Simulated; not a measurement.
# La2Ge4Si2Li, PBEsol: a self-consistent calculation at fixed positions

Program: an electronic-structure code (development build), plane waves with its own PAW datasets. The cell is strained, with displaced atoms. It was generated, and needn't be a real material.

## Input

Lengths are in Å, energies in eV and positions fractional. Keys for the starting density, mixing and convergence are left out.

```yaml
crystal:
  lattice:
    - [4.140425, -0.0664, 0.113604]
    - [2.238907, -10.826893, 0.414591]
    - [-0.119747, 0.148446, -4.37015]
  atoms:
    - { symbol: La, position: [0.128721, 0.669158, 0.012037] }
    - { symbol: La, position: [0.847977, 0.324884, 0.994335] }
    - { symbol: Ge, position: [0.042841, 0.892813, 0.516964] }
    - { symbol: Ge, position: [0.902305, 0.106417, 0.47502] }
    - { symbol: Ge, position: [0.416017, 0.11045, 0.022009] }
    - { symbol: Ge, position: [0.535072, 0.900749, 0.984227] }
    - { symbol: Si, position: [0.293576, 0.44297, 0.489145] }
    - { symbol: Si, position: [0.696364, 0.58358, 0.510315] }
    - { symbol: Li, position: [0.99469, 0.998666, 0.991249] }
kpoints:
  mp_grid: { grid: [5, 2, 4], shift: [0.5, 0.0, 0.0] }
magnetization:
  spin_polarized: false
scf:
  occupations: { method: gaussian, width: 0.015 }
  lower_state_search: "off"
hamiltonian:
  pseudopotentials: { kind: paw }
  xc: pbesol
basis:
  ecutwfc: 420
```

## Result

- Free energy: -30785.1027 eV per cell, -3420.5670 eV per atom (its zero depends on the PAW datasets)
- Energy extrapolated to zero smearing: -30785.1025 eV per cell
- Valence electrons: 89
- k-points at the start of the run: 22
- Spin: not polarised

Electrons near each atom are the smooth valence density's integral over a sphere (radii in Å: La 1.40, Ge 1.40, Si 1.40, Li 1.40). The spheres may overlap, only waves up to 11 Å⁻¹ are summed, and the values aren't ionic charges.

| Atom | Electrons |
|---|---|
| La 1 | 8.23 |
| La 2 | 8.19 |
| Ge 3 | 12.96 |
| Ge 4 | 12.98 |
| Ge 5 | 13.10 |
| Ge 6 | 13.06 |
| Si 7 | 3.17 |
| Si 8 | 3.20 |
| Li 9 | 3.79 |

Long-wave Fourier components of the smooth valence density, as its integral over the cell times exp(-iG·r), in electrons:

| h k l | d, Å | Re | Im |
|---|---|---|---|
| 0 1 0 | 10.772 | 29.4 | -0.30 |
| 0 2 0 | 5.386 | 8.86 | -1.28 |
| 0 0 1 | 4.358 | 11.0 | -1.16 |
| 0 1 -1 | 4.136 | 3.36 | -0.63 |
| 1 1 0 | 4.082 | 6.38 | 1.82 |
| 1 0 0 | 4.039 | 7.92 | 0.84 |
| 0 1 1 | 3.951 | -2.58 | -1.50 |
| 1 2 0 | 3.629 | -5.87 | -0.05 |
| 0 3 0 | 3.591 | -5.86 | 1.66 |
| 1 -1 0 | 3.539 | -6.98 | -0.70 |
| 0 2 -1 | 3.502 | 0.44 | -0.40 |
| 0 2 1 | 3.284 | -9.42 | -0.17 |
| 1 1 -1 | 3.081 | -32.5 | -5.14 |
| 1 3 0 | 3.027 | 4.99 | 1.14 |

This state isn't known to be the ground state.
